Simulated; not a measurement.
# YSe, r2SCAN: a self-consistent calculation at fixed positions

Program: an electronic-structure code (development build), plane waves with its own PAW datasets. The cell is a known structure type with other elements put in, at an estimated volume, with no exact symmetry. It was generated, and needn't be a real material.

## Input

Lengths are in Å, energies in eV and positions fractional. Keys for the starting density, mixing and convergence are left out.

```yaml
crystal:
  lattice:
    - [-0.0392331, 3.21154467, 3.04125486]
    - [3.16287677, -0.11803475, 3.12005651]
    - [3.06389798, 3.19136754, -0.01905596]
  atoms:
    - { symbol: "Y", position: [0.999803, 0.008962, 0.988503] }
    - { symbol: Se, position: [0.211874, 0.244875, 0.278646] }
kpoints:
  mp_grid: { grid: [5, 5, 5], shift: [0.0, 0.0, 0.5] }
magnetization:
  spin_polarized: false
scf:
  occupations: { method: cold, width: 0.0963 }
  lower_state_search: "off"
hamiltonian:
  pseudopotentials: { kind: paw }
  xc: r2scan
basis:
  ecutwfc: 500
```

## Result

- Free energy: -9340.8310 eV per cell, -4670.4155 eV per atom (its zero depends on the PAW datasets)
- Energy extrapolated to zero smearing: -9340.8311 eV per cell
- Valence electrons: 27
- k-points at the start of the run: 63
- Spin: not polarised

Electrons near each atom are the smooth valence density's integral over a sphere (radii in Å: Y 1.40, Se 1.40). The spheres may overlap, only waves up to 11 Å⁻¹ are summed, and the values aren't ionic charges.

| Atom | Electrons |
|---|---|
| Y 1 | 8.91 |
| Se 2 | 15.29 |

Long-wave Fourier components of the smooth valence density, as its integral over the cell times exp(-iG·r), in electrons:

| h k l | d, Å | Re | Im |
|---|---|---|---|
| 0 1 0 | 3.760 | 6.91 | -12.8 |
| 1 0 0 | 3.636 | 9.24 | -11.8 |
| 0 0 1 | 3.608 | 4.05 | -11.5 |
| 1 1 1 | 3.582 | 5.12 | 12.1 |
| 1 0 1 | 3.257 | -5.89 | -0.27 |
| 0 1 1 | 3.130 | -5.71 | 1.75 |
| 1 1 0 | 3.089 | -5.39 | -3.32 |
| 1 -1 0 | 2.307 | 12.5 | 2.05 |
| 0 1 -1 | 2.276 | 12.2 | 1.40 |
| 1 2 1 | 2.219 | 12.1 | 0.94 |
| 1 1 2 | 2.210 | 11.9 | -0.45 |
| 2 1 1 | 2.208 | 11.6 | 2.86 |
| 1 0 -1 | 2.179 | 11.1 | 3.20 |
| 1 -1 1 | 1.992 | 3.01 | -7.31 |

This state isn't known to be the ground state.
